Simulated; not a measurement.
# Cu2ZnBSe4S, BLYP with spin-orbit coupling: a self-consistent calculation at fixed positions

Program: an electronic-structure code (development build), plane waves with its own PAW datasets. The cell is a crystal's, with a point defect. It was generated, and needn't be a real material.

## Input

Lengths are in Å, energies in eV and positions fractional. Keys for the starting density, mixing and convergence are left out.

```yaml
crystal:
  lattice:
    - [-0.00453, 5.871351, 0.030807]
    - [5.644589, -0.00453, 0.025937]
    - [2.794137, 2.902656, -5.798409]
  atoms:
    - { symbol: Cu, position: [0.022584, 0.064802, 0.984581] }
    - { symbol: Cu, position: [0.753869, 0.202122, 0.512272] }
    - { symbol: Zn, position: [0.27387, 0.722731, 0.529175] }
    - { symbol: B, position: [0.46298, 0.462431, 0.005854] }
    - { symbol: Se, position: [0.34241, 0.867218, 0.74828] }
    - { symbol: Se, position: [0.131856, 0.087867, 0.254786] }
    - { symbol: Se, position: [0.889331, 0.386768, 0.748896] }
    - { symbol: Se, position: [0.635813, 0.65821, 0.219464] }
    - { symbol: S, position: [0.867099, 0.87583, 0.758903] }
kpoints:
  mp_grid: { grid: [4, 4, 3], shift: [0.5, 0.5, 0.0] }
magnetization:
  noncollinear: true
  spin_orbit: true
scf:
  occupations: { method: methfessel_paxton, width: 0.0646 }
hamiltonian:
  pseudopotentials: { kind: paw_fr }
  xc: blyp
total_charge: 2
basis:
  ecutwfc: 420
```

## Result

- Free energy: -39594.0174 eV per cell, -4399.3353 eV per atom (its zero depends on the PAW datasets)
- Energy extrapolated to zero smearing: -39594.0174 eV per cell
- Valence electrons: 121
- k-points at the start of the run: 24
- Spin: spinor wavefunctions, with every site's spin moment under 0.01 μB

Electrons near each atom are the smooth valence density's integral over a sphere (radii in Å: Cu 1.40, Zn 1.40, B 1.15, Se 1.40, S 1.32). The spheres may overlap, only waves up to 11 Å⁻¹ are summed, and the values aren't ionic charges.

| Atom | Electrons |
|---|---|
| Cu 1 | 18.50 |
| Cu 2 | 18.28 |
| Zn 3 | 11.47 |
| B 4 | 1.98 |
| Se 5 | 14.94 |
| Se 6 | 14.87 |
| Se 7 | 14.89 |
| Se 8 | 14.68 |
| S 9 | 5.04 |

Long-wave Fourier components of the smooth valence density, as its integral over the cell times exp(-iG·r), in electrons:

| h k l | d, Å | Re | Im |
|---|---|---|---|
| 0 0 1 | 5.826 | -5.88 | 9.76 |
| 1 0 0 | 5.266 | 20.0 | 4.77 |
| 1 0 1 | 5.221 | 14.3 | -0.34 |
| 0 1 0 | 5.098 | 23.0 | -4.82 |
| 0 1 1 | 5.062 | 8.44 | 0.82 |
| 1 -1 0 | 4.072 | -3.98 | 9.22 |
| 1 1 1 | 4.066 | -13.2 | -7.56 |
| 1 1 0 | 3.356 | 37.6 | -45.1 |
| 1 -1 -1 | 3.339 | 42.1 | 40.3 |
| 1 -1 1 | 3.337 | 39.3 | -46.7 |
| 1 1 2 | 3.313 | 34.4 | 36.3 |
| 1 0 -1 | 3.255 | 12.2 | -12.1 |
| 1 0 2 | 3.224 | 10.3 | 11.7 |
| 0 1 -1 | 3.213 | 7.53 | 2.68 |

This state isn't known to be the ground state.
